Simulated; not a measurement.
# GaRb2I6, Hartree-Fock: a self-consistent calculation at fixed positions

Program: an electronic-structure code (development build), plane waves with its own PAW datasets. The cell is a known structure type with other elements put in, at an estimated volume. It was generated, and needn't be a real material.

## Input

Lengths are in Å, energies in eV and positions fractional. Keys for the starting density, mixing and convergence are left out.

```yaml
crystal:
  lattice:
    - [0.0, 5.744714, 5.744714]
    - [5.744714, 0.0, 5.744714]
    - [5.744714, 5.744714, 0.0]
  atoms:
    - { symbol: Ga, position: [0.0, 0.0, 0.0] }
    - { symbol: Rb, position: [0.25, 0.25, 0.25] }
    - { symbol: Rb, position: [0.75, 0.75, 0.75] }
    - { symbol: I, position: [0.755, 0.245, 0.245] }
    - { symbol: I, position: [0.245, 0.755, 0.245] }
    - { symbol: I, position: [0.245, 0.755, 0.755] }
    - { symbol: I, position: [0.755, 0.245, 0.755] }
    - { symbol: I, position: [0.245, 0.245, 0.755] }
    - { symbol: I, position: [0.755, 0.755, 0.245] }
kpoints:
  mp_grid: { grid: [2, 2, 2], shift: [0, 0, 0] }
magnetization:
  spin_polarized: false
scf:
  occupations: { method: methfessel_paxton, width: 0.2064 }
hamiltonian:
  pseudopotentials: { kind: paw }
  xc: hf
basis:
  ecutwfc: 420
```

## Result

The hybrid ran on the mesh above. Its free energy and density were then corrected to a 3×3×3 mesh, by adding the change that a PBE run showed between the two meshes.

- Free energy: -54908.0433 eV per cell, -6100.8937 eV per atom (its zero depends on the PAW datasets)
- Valence electrons: 133
- k-points at the start of the run: 3
- Spin: not polarised

Electrons near each atom are the smooth valence density's integral over a sphere (radii in Å: Ga 1.40, Rb 1.40, I 1.40). The spheres may overlap, only waves up to 11 Å⁻¹ are summed, and the values aren't ionic charges.

| Atom | Electrons |
|---|---|
| Ga 1 | 11.54 |
| Rb 2 | 7.41 |
| Rb 3 | 7.41 |
| I 4 | 15.06 |
| I 5 | 15.06 |
| I 6 | 15.06 |
| I 7 | 15.06 |
| I 8 | 15.06 |
| I 9 | 15.06 |

Long-wave Fourier components of the smooth valence density, as its integral over the cell times exp(-iG·r), in electrons:

| h k l | d, Å | Re | Im |
|---|---|---|---|
| 0 0 1 | 6.633 | 14.5 | 0.00 |
| 0 1 0 | 6.633 | 14.5 | 0.00 |
| 1 0 0 | 6.633 | 14.5 | 0.00 |
| 1 1 1 | 6.633 | 14.5 | 0.00 |
| 0 1 1 | 5.745 | 26.6 | 0.00 |
| 1 0 1 | 5.745 | 26.6 | 0.00 |
| 1 1 0 | 5.745 | 26.6 | 0.00 |
| 0 1 -1 | 4.062 | -3.73 | 0.00 |
| 1 0 -1 | 4.062 | -3.73 | 0.00 |
| 1 1 2 | 4.062 | -3.73 | 0.00 |
| 1 2 1 | 4.062 | -3.73 | 0.00 |
| 1 -1 0 | 4.062 | -3.73 | 0.00 |
| 2 1 1 | 4.062 | -3.73 | 0.00 |
| 0 1 2 | 3.464 | 8.86 | 0.00 |

This state isn't known to be the ground state.
